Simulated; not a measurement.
# I6Cs2Pt, BLYP: a self-consistent calculation at fixed positions

Program: an electronic-structure code (development build), plane waves with its own PAW datasets. The cell is strained, with displaced atoms. It was generated, and needn't be a real material.

## Input

Lengths are in Å, energies in eV and positions fractional. Keys for the starting density, mixing and convergence are left out.

```yaml
crystal:
  lattice:
    - [-0.024011, 5.621493, 5.699108]
    - [5.538027, 0.136037, 5.53906]
    - [5.811067, 5.734485, -0.137002]
  atoms:
    - { symbol: I, position: [0.238708, 0.226215, 0.790146] }
    - { symbol: I, position: [0.730754, 0.738092, 0.273648] }
    - { symbol: I, position: [0.766238, 0.201349, 0.271552] }
    - { symbol: I, position: [0.222495, 0.745283, 0.751762] }
    - { symbol: I, position: [0.214844, 0.776276, 0.246603] }
    - { symbol: I, position: [0.74613, 0.231715, 0.772609] }
    - { symbol: Cs, position: [0.227973, 0.263909, 0.266853] }
    - { symbol: Cs, position: [0.773132, 0.731829, 0.745571] }
    - { symbol: Pt, position: [0.000169, 0.972598, 0.019477] }
kpoints:
  mp_grid: { grid: [3, 3, 3], shift: [0.0, 0.5, 0.0] }
magnetization:
  spin_polarized: false
scf:
  occupations: { method: fermi_dirac, width: 0.0435 }
  lower_state_search: "off"
hamiltonian:
  pseudopotentials: { kind: paw }
  xc: blyp
basis:
  ecutwfc: 420
```

## Result

- Free energy: -69118.6514 eV per cell, -7679.8502 eV per atom (its zero depends on the PAW datasets)
- Energy extrapolated to zero smearing: -69118.6501 eV per cell
- Valence electrons: 138
- k-points at the start of the run: 14
- Spin: not polarised

Electrons near each atom are the smooth valence density's integral over a sphere (radii in Å: I 1.40, Cs 1.40, Pt 1.40). The spheres may overlap, only waves up to 11 Å⁻¹ are summed, and the values aren't ionic charges.

| Atom | Electrons |
|---|---|
| I 1 | 15.08 |
| I 2 | 15.07 |
| I 3 | 15.09 |
| I 4 | 15.09 |
| I 5 | 15.20 |
| I 6 | 15.10 |
| Cs 7 | 6.69 |
| Cs 8 | 6.69 |
| Pt 9 | 16.89 |

Long-wave Fourier components of the smooth valence density, as the integral over the cell of the density times exp(-iG·r), in electrons:

| h k l | d, Å | Re | Im |
|---|---|---|---|
| 0 0 1 | 6.736 | 17.2 | -2.21 |
| 1 0 0 | 6.558 | 24.2 | 0.46 |
| 1 1 1 | 6.526 | 14.5 | 0.63 |
| 0 1 0 | 6.317 | 23.5 | 3.39 |
| 1 1 0 | 5.682 | 31.1 | 5.14 |
| 0 1 1 | 5.677 | 31.6 | -6.63 |
| 1 0 1 | 5.606 | 31.0 | -7.16 |
| 1 0 -1 | 4.125 | -1.71 | -3.59 |
| 1 1 2 | 4.080 | -2.65 | -7.24 |
| 2 1 1 | 4.002 | -2.65 | -2.18 |
| 0 1 -1 | 3.979 | -2.36 | 1.63 |
| 1 2 1 | 3.915 | -1.74 | -7.09 |
| 1 -1 0 | 3.903 | -1.00 | -3.21 |
| 0 1 2 | 3.512 | 15.8 | -1.57 |

This state isn't known to be the ground state.
